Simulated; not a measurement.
# Ag2Ga2S4, PBE: a self-consistent calculation at fixed positions

Program: an electronic-structure code (development build), plane waves with its own PAW datasets. The cell is a known structure type with other elements put in, then strained and with its atoms displaced. It was generated, and needn't be a real material.

## Input

Lengths are in Å, energies in eV and positions fractional. Keys for the starting density, mixing and convergence are left out.

```yaml
crystal:
  lattice:
    - [-0.054019, 5.690691, -0.033227]
    - [5.951788, -0.054019, 0.048216]
    - [2.904971, 2.848598, -5.268617]
  atoms:
    - { symbol: Ag, position: [0.006337, 0.055218, 0.006211] }
    - { symbol: Ag, position: [0.781911, 0.233133, 0.499639] }
    - { symbol: Ga, position: [0.509753, 0.489814, 0.019016] }
    - { symbol: Ga, position: [0.260644, 0.779073, 0.466824] }
    - { symbol: S, position: [0.342832, 0.436196, 0.770937] }
    - { symbol: S, position: [0.632476, 0.206569, 0.177412] }
    - { symbol: S, position: [0.89647, 0.852474, 0.745346] }
    - { symbol: S, position: [0.115945, 0.614988, 0.290625] }
kpoints:
  mp_grid: { grid: [4, 4, 4], shift: [0.0, 0.0, 0.5] }
magnetization:
  spin_polarized: false
scf:
  occupations: { method: gaussian, width: 0.0149 }
  lower_state_search: "off"
hamiltonian:
  pseudopotentials: { kind: paw }
  xc: pbe
basis:
  ecutwfc: 420
```

## Result

- Free energy: -26357.1064 eV per cell, -3294.6383 eV per atom (its zero depends on the PAW datasets)
- Energy extrapolated to zero smearing: -26357.1064 eV per cell
- Valence electrons: 88
- k-points at the start of the run: 32
- Spin: not polarised

Electrons near each atom are the smooth valence density's integral over a sphere (radii in Å: Ag 1.40, Ga 1.40, S 1.32). The spheres may overlap, only waves up to 11 Å⁻¹ are summed, and the values aren't ionic charges.

| Atom | Electrons |
|---|---|
| Ag 1 | 18.14 |
| Ag 2 | 18.05 |
| Ga 3 | 12.56 |
| Ga 4 | 12.12 |
| S 5 | 5.39 |
| S 6 | 5.75 |
| S 7 | 5.38 |
| S 8 | 5.42 |

Long-wave Fourier components of the smooth valence density, as the integral over the cell of the density times exp(-iG·r), in electrons:

| h k l | d, Å | Re | Im |
|---|---|---|---|
| 0 0 1 | 5.275 | 1.49 | -3.64 |
| 0 1 0 | 5.219 | 4.28 | -11.1 |
| 0 1 1 | 5.147 | 0.40 | -2.67 |
| 1 0 1 | 5.032 | -1.00 | -2.03 |
| 1 0 0 | 4.984 | 9.08 | 4.17 |
| 1 -1 0 | 4.151 | -0.39 | 5.95 |
| 1 1 1 | 4.075 | -1.19 | -5.46 |
| 1 -1 1 | 3.294 | 41.5 | 10.7 |
| 1 -1 -1 | 3.231 | 45.6 | -11.4 |
| 1 1 0 | 3.230 | 45.8 | 2.84 |
| 1 1 2 | 3.220 | 42.1 | -18.8 |
| 0 1 -1 | 3.049 | 0.74 | -3.44 |
| 1 0 2 | 3.007 | 11.4 | 7.94 |
| 0 1 2 | 3.006 | 1.55 | -10.8 |

This state isn't known to be the ground state.
